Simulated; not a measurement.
# Br2H6Ba4, RPBE: a self-consistent calculation at fixed positions

Program: an electronic-structure code (development build), plane waves with its own PAW datasets. The cell is a slab in vacuum. It was generated, and needn't be a real material.

## Input

Lengths are in Å, energies in eV and positions fractional. Keys for the starting density, mixing and convergence are left out.

```yaml
crystal:
  lattice:
    - [7.476861, 0.0, 0.0]
    - [0.052533, -4.485658, 0.0]
    - [0.0, 0.0, 23.60389088]
  atoms:
    - { symbol: Br, position: [0.488878, 0.437572, 0.47423658] }
    - { symbol: Br, position: [0.460623, 0.968574, 0.63777323] }
    - { symbol: H, position: [0.151296, 0.412423, 0.36636979] }
    - { symbol: H, position: [0.116988, 0.959178, 0.52821254] }
    - { symbol: H, position: [0.83644, 0.945933, 0.41517156] }
    - { symbol: H, position: [0.822442, 0.457352, 0.57753907] }
    - { symbol: H, position: [0.983628, 0.459649, 0.47152031] }
    - { symbol: H, position: [0.961016, 0.973113, 0.63988988] }
    - { symbol: Ba, position: [0.799063, 0.41246, 0.36011012] }
    - { symbol: Ba, position: [0.785005, 0.980728, 0.53004149] }
    - { symbol: Ba, position: [0.182712, 0.948799, 0.42127711] }
    - { symbol: Ba, position: [0.183916, 0.448964, 0.58107954] }
kpoints:
  mp_grid: { grid: [3, 4, 1], shift: [0.5, 0.0, 0.0] }
magnetization:
  spin_polarized: false
scf:
  occupations: { method: methfessel_paxton, width: 0.0166 }
  lower_state_search: "off"
hamiltonian:
  pseudopotentials: { kind: paw }
  xc: rpbe
efield:
  axis: 3
  dipole_correction: true
  amplitude: -0.281
basis:
  ecutwfc: 420
```

## Result

- Free energy: -29519.0054 eV per cell, -2459.9171 eV per atom (its zero depends on the PAW datasets)
- Energy extrapolated to zero smearing: -29519.0056 eV per cell
- Valence electrons: 60
- k-points at the start of the run: 7
- Spin: not polarised

Electrons near each atom are the smooth valence density's integral over a sphere (radii in Å: Br 1.40, H 0.66, Ba 1.40). The spheres may overlap, only waves up to 11 Å⁻¹ are summed, and the values aren't ionic charges.

| Atom | Electrons |
|---|---|
| Br 1 | 6.12 |
| Br 2 | 6.06 |
| H 3 | 0.64 |
| H 4 | 0.66 |
| H 5 | 0.65 |
| H 6 | 0.63 |
| H 7 | 0.59 |
| H 8 | 0.53 |
| Ba 9 | 7.34 |
| Ba 10 | 7.38 |
| Ba 11 | 7.37 |
| Ba 12 | 7.34 |

Long-wave Fourier components of the smooth valence density, as the integral over the cell of the density times exp(-iG·r), in electrons:

| h k l | d, Å | Re | Im |
|---|---|---|---|
| 0 0 1 | 23.604 | -49.3 | -1.16 |
| 0 0 2 | 11.802 | 24.5 | 0.90 |
| 0 0 3 | 7.868 | -1.14 | 0.58 |
| 1 0 0 | 7.476 | 3.03 | -0.52 |
| 1 0 1 | 7.127 | 1.83 | -3.84 |
| 1 0 -1 | 7.127 | -7.44 | 5.91 |
| 1 0 2 | 6.316 | -2.86 | 3.83 |
| 1 0 -2 | 6.316 | 6.59 | -6.80 |
| 0 0 4 | 5.901 | -9.73 | -1.95 |
| 1 0 3 | 5.420 | 0.04 | -0.73 |
| 1 0 -3 | 5.420 | 0.19 | 0.62 |
| 0 0 5 | 4.721 | 7.96 | 2.31 |
| 1 0 4 | 4.632 | 3.30 | -1.70 |
| 1 0 -4 | 4.632 | -8.77 | 9.38 |

This state isn't known to be the ground state.
